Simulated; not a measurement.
# Cr6Ga2, r2SCAN: a self-consistent calculation at fixed positions

Program: an electronic-structure code (development build), plane waves with its own PAW datasets. The cell matches entry 1524415 of the Crystallography Open Database, at 1.026 times its volume per atom.

## Input

Lengths are in Å, energies in eV and positions fractional. Keys for the starting density, mixing and convergence are left out.

```yaml
crystal:
  lattice:
    - [4.692754, 0.0, 0.0]
    - [0.0, 4.692754, 0.0]
    - [0.0, 0.0, 4.692754]
  atoms:
    - { symbol: Cr, position: [0.25, 0.0, 0.5] }
    - { symbol: Cr, position: [0.5, 0.75, 0.0] }
    - { symbol: Cr, position: [0.75, 0.0, 0.5] }
    - { symbol: Cr, position: [0.5, 0.25, 0.0] }
    - { symbol: Cr, position: [0.0, 0.5, 0.75] }
    - { symbol: Cr, position: [0.0, 0.5, 0.25] }
    - { symbol: Ga, position: [0.0, 0.0, 0.0] }
    - { symbol: Ga, position: [0.5, 0.5, 0.5] }
kpoints:
  mp_grid: { grid: [4, 4, 4], shift: [0.0, 0.0, 0.0] }
magnetization:
  spin_polarized: false
scf:
  occupations: { method: fermi_dirac }
  lower_state_search: "off"
hamiltonian:
  pseudopotentials: { kind: paw }
  xc: r2scan
basis:
  ecutwfc: 500
```

## Result

- Free energy: -27875.2320 eV per cell, -3484.4040 eV per atom (its zero depends on the PAW datasets)
- Energy extrapolated to zero smearing: -27875.1459 eV per cell
- Valence electrons: 110
- k-points at the start of the run: 10
- Spin: not polarised

Electrons near each atom are the smooth valence density's integral over a sphere (radii in Å: Cr 1.40, Ga 1.40). The spheres may overlap, only waves up to 11 Å⁻¹ are summed, and the values aren't ionic charges.

| Atom | Electrons |
|---|---|
| Cr 1 | 13.65 |
| Cr 2 | 13.65 |
| Cr 3 | 13.65 |
| Cr 4 | 13.65 |
| Cr 5 | 13.65 |
| Cr 6 | 13.65 |
| Ga 7 | 12.59 |
| Ga 8 | 12.59 |

Long-wave Fourier components of the smooth valence density, as its integral over the cell times exp(-iG·r), in electrons:

| h k l | d, Å | Re | Im |
|---|---|---|---|
| 0 1 1 | 3.318 | -0.81 | 0.00 |
| 0 1 -1 | 3.318 | -0.81 | 0.00 |
| 1 0 1 | 3.318 | -0.81 | 0.00 |
| 1 0 -1 | 3.318 | -0.81 | 0.00 |
| 1 1 0 | 3.318 | -0.81 | 0.00 |
| 1 -1 0 | 3.318 | -0.81 | 0.00 |
| 0 0 2 | 2.346 | 31.1 | 0.00 |
| 0 2 0 | 2.346 | 31.1 | 0.00 |
| 2 0 0 | 2.346 | 31.1 | 0.00 |
| 0 1 2 | 2.099 | 27.5 | 0.00 |
| 0 1 -2 | 2.099 | 27.5 | 0.00 |
| 0 2 1 | 2.099 | -27.5 | 0.00 |
| 0 2 -1 | 2.099 | -27.5 | 0.00 |
| 1 0 2 | 2.099 | -27.5 | 0.00 |

This state isn't known to be the ground state.
